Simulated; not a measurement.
# LuO6RuBa2, r2SCAN: a self-consistent calculation at fixed positions

Program: an electronic-structure code (development build), plane waves with its own PAW datasets. The cell matches entry 1529602 of the Crystallography Open Database, at 0.978 times its volume per atom.

## Input

Lengths are in Å, energies in eV and positions fractional. Keys for the starting density, mixing and convergence are left out.

```yaml
crystal:
  lattice:
    - [0.0, 4.105605, 4.105605]
    - [4.105605, 0.0, 4.105605]
    - [4.105605, 4.105605, 0.0]
  atoms:
    - { symbol: Lu, position: [0.0, 0.0, 0.0] }
    - { symbol: O, position: [0.7369, 0.2631, 0.2631] }
    - { symbol: O, position: [0.2631, 0.7369, 0.2631] }
    - { symbol: O, position: [0.2631, 0.7369, 0.7369] }
    - { symbol: O, position: [0.7369, 0.2631, 0.7369] }
    - { symbol: O, position: [0.2631, 0.2631, 0.7369] }
    - { symbol: O, position: [0.7369, 0.7369, 0.2631] }
    - { symbol: Ru, position: [0.5, 0.5, 0.5] }
    - { symbol: Ba, position: [0.25, 0.25, 0.25] }
    - { symbol: Ba, position: [0.75, 0.75, 0.75] }
kpoints:
  mp_grid: { grid: [4, 4, 4], shift: [0.0, 0.0, 0.0] }
magnetization:
  spin_polarized: false
scf:
  occupations: { method: fermi_dirac }
  lower_state_search: "off"
hamiltonian:
  pseudopotentials: { kind: paw }
  xc: r2scan
basis:
  ecutwfc: 500
```

## Result

- Free energy: -35986.0374 eV per cell, -3598.6037 eV per atom (its zero depends on the PAW datasets)
- Energy extrapolated to zero smearing: -35985.9159 eV per cell
- Valence electrons: 97
- k-points at the start of the run: 8
- Spin: not polarised

Electrons near each atom are the smooth valence density's integral over a sphere (radii in Å: Lu 1.40, O 0.95, Ru 1.40, Ba 1.40). The spheres may overlap, only waves up to 11 Å⁻¹ are summed, and the values aren't ionic charges.

| Atom | Electrons |
|---|---|
| Lu 1 | 23.36 |
| O 2 | 5.74 |
| O 3 | 5.74 |
| O 4 | 5.74 |
| O 5 | 5.74 |
| O 6 | 5.74 |
| O 7 | 5.74 |
| Ru 8 | 15.97 |
| Ba 9 | 7.38 |
| Ba 10 | 7.38 |

Long-wave Fourier components of the smooth valence density, as its integral over the cell times exp(-iG·r), in electrons:

| h k l | d, Å | Re | Im |
|---|---|---|---|
| 0 0 1 | 4.741 | 5.70 | 0.00 |
| 0 1 0 | 4.741 | 5.70 | 0.00 |
| 1 0 0 | 4.741 | 5.70 | 0.00 |
| 1 1 1 | 4.741 | 5.70 | 0.00 |
| 0 1 1 | 4.106 | 31.5 | 0.00 |
| 1 0 1 | 4.106 | 31.5 | 0.00 |
| 1 1 0 | 4.106 | 31.5 | 0.00 |
| 0 1 -1 | 2.903 | 23.8 | 0.00 |
| 1 0 -1 | 2.903 | 23.8 | 0.00 |
| 1 1 2 | 2.903 | 23.8 | 0.00 |
| 1 2 1 | 2.903 | 23.8 | 0.00 |
| 1 -1 0 | 2.903 | 23.8 | 0.00 |
| 2 1 1 | 2.903 | 23.8 | 0.00 |
| 0 1 2 | 2.476 | 8.09 | 0.00 |

This state isn't known to be the ground state.
